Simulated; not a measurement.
# K4GaP2, PBE: a self-consistent calculation at fixed positions

Program: an electronic-structure code (development build), plane waves with its own PAW datasets. The cell is a known structure type with other elements put in, then strained and with its atoms displaced. It was generated, and needn't be a real material.

## Input

Lengths are in Å, energies in eV and positions fractional. Keys for the starting density, mixing and convergence are left out.

```yaml
crystal:
  lattice:
    - [2.992671, 4.973791, -0.127608]
    - [-2.698336, 4.803856, -0.099378]
    - [-0.142875, -3.467015, 9.111094]
  atoms:
    - { symbol: K, position: [0.400142, 0.380541, 0.166688] }
    - { symbol: K, position: [0.608593, 0.604449, 0.832211] }
    - { symbol: Ga, position: [0.005807, 0.987467, 0.001174] }
    - { symbol: P, position: [0.088092, 0.100095, 0.267061] }
    - { symbol: P, position: [0.921365, 0.908061, 0.734172] }
    - { symbol: K, position: [0.215431, 0.20169, 0.622334] }
    - { symbol: K, position: [0.790667, 0.795945, 0.376462] }
kpoints:
  mp_grid: { grid: [4, 4, 2], shift: [0.0, 0.0, 0.0] }
magnetization:
  spin_polarized: false
scf:
  occupations: { method: fermi_dirac }
  lower_state_search: "off"
hamiltonian:
  pseudopotentials: { kind: paw }
  xc: pbe
basis:
  ecutwfc: 420
```

## Result

- Free energy: -11447.4508 eV per cell, -1635.3501 eV per atom (its zero depends on the PAW datasets)
- Energy extrapolated to zero smearing: -11447.3842 eV per cell
- Valence electrons: 59
- k-points at the start of the run: 20
- Spin: not polarised

Electrons near each atom are the smooth valence density's integral over a sphere (radii in Å: K 1.40, Ga 1.40, P 1.39). The spheres may overlap, only waves up to 11 Å⁻¹ are summed, and the values aren't ionic charges.

| Atom | Electrons |
|---|---|
| K 1 | 7.84 |
| K 2 | 7.84 |
| Ga 3 | 11.90 |
| P 4 | 4.28 |
| P 5 | 4.27 |
| K 6 | 7.84 |
| K 7 | 7.84 |

Long-wave Fourier components of the smooth valence density, as its integral over the cell times exp(-iG·r), in electrons:

| h k l | d, Å | Re | Im |
|---|---|---|---|
| 0 0 1 | 9.028 | 7.80 | -0.10 |
| 1 0 0 | 4.931 | 9.74 | -0.36 |
| 1 1 -1 | 4.840 | 10.6 | 0.01 |
| 1 0 -1 | 4.774 | 4.23 | -0.19 |
| 0 1 0 | 4.702 | 10.3 | 0.26 |
| 0 1 -1 | 4.537 | 4.79 | 0.94 |
| 1 1 0 | 4.524 | 5.06 | 0.51 |
| 0 0 2 | 4.514 | -2.43 | -0.15 |
| 1 1 -2 | 4.047 | 0.88 | 0.52 |
| 1 0 1 | 3.987 | 1.72 | -0.16 |
| 0 1 1 | 3.881 | 0.59 | 0.34 |
| 1 0 -2 | 3.749 | 27.6 | -0.80 |
| 0 1 -2 | 3.616 | 27.4 | 1.46 |
| 1 1 1 | 3.545 | 27.3 | 0.79 |

This state isn't known to be the ground state.
